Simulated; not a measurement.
# Ce3Tl, PBE: a self-consistent calculation at fixed positions

Program: an electronic-structure code (development build), plane waves with its own PAW datasets. The cell is a known structure type with other elements put in, then strained and with its atoms displaced. It was generated, and needn't be a real material.

## Input

Lengths are in Å, energies in eV and positions fractional. Keys for the starting density, mixing and convergence are left out.

```yaml
crystal:
  lattice:
    - [5.093965, 0.004334, -0.008358]
    - [0.004334, 5.096486, -0.024306]
    - [-0.008358, -0.024306, 5.095877]
  atoms:
    - { symbol: Ce, position: [0.019671, 0.499801, 0.504634] }
    - { symbol: Ce, position: [0.475987, 0.990125, 0.485025] }
    - { symbol: Ce, position: [0.487514, 0.490962, 0.000118] }
    - { symbol: Tl, position: [0.993379, 0.009337, 0.019286] }
kpoints:
  mp_grid: { grid: [4, 4, 4], shift: [0.5, 0.5, 0.5] }
magnetization:
  spin_polarized: false
scf:
  occupations: { method: fermi_dirac }
  lower_state_search: "off"
hamiltonian:
  pseudopotentials: { kind: paw }
  xc: pbe
basis:
  ecutwfc: 420
```

## Result

- Free energy: -31171.1928 eV per cell, -7792.7982 eV per atom (its zero depends on the PAW datasets)
- Energy extrapolated to zero smearing: -31170.8338 eV per cell
- Valence electrons: 49
- k-points at the start of the run: 32
- Spin: not polarised

Electrons near each atom are the smooth valence density's integral over a sphere (radii in Å: Ce 1.40, Tl 1.40). The spheres may overlap, only waves up to 11 Å⁻¹ are summed, and the values aren't ionic charges.

| Atom | Electrons |
|---|---|
| Ce 1 | 9.36 |
| Ce 2 | 9.36 |
| Ce 3 | 9.35 |
| Tl 4 | 11.33 |

Long-wave Fourier components of the smooth valence density, as the integral over the cell of the density times exp(-iG·r), in electrons:

| h k l | d, Å | Re | Im |
|---|---|---|---|
| 0 1 0 | 5.096 | 1.93 | -0.57 |
| 0 0 1 | 5.096 | 1.91 | -1.81 |
| 1 0 0 | 5.094 | 1.99 | -2.55 |
| 0 1 -1 | 3.621 | 2.37 | 0.54 |
| 1 0 -1 | 3.608 | 2.31 | 1.79 |
| 1 1 0 | 3.606 | 2.50 | 0.15 |
| 1 -1 0 | 3.600 | 2.41 | 1.19 |
| 1 0 1 | 3.597 | 2.26 | 1.25 |
| 0 1 1 | 3.586 | 2.34 | -2.88 |
| 1 1 -1 | 2.956 | 19.9 | 1.41 |
| 1 -1 1 | 2.946 | 19.8 | 0.07 |
| 1 -1 -1 | 2.934 | 19.6 | 1.12 |
| 1 1 1 | 2.931 | 19.4 | 0.31 |
| 0 2 0 | 2.548 | 15.4 | 0.12 |

This state isn't known to be the ground state. Spin polarisation was switched off, and a magnetic state may lie much lower.
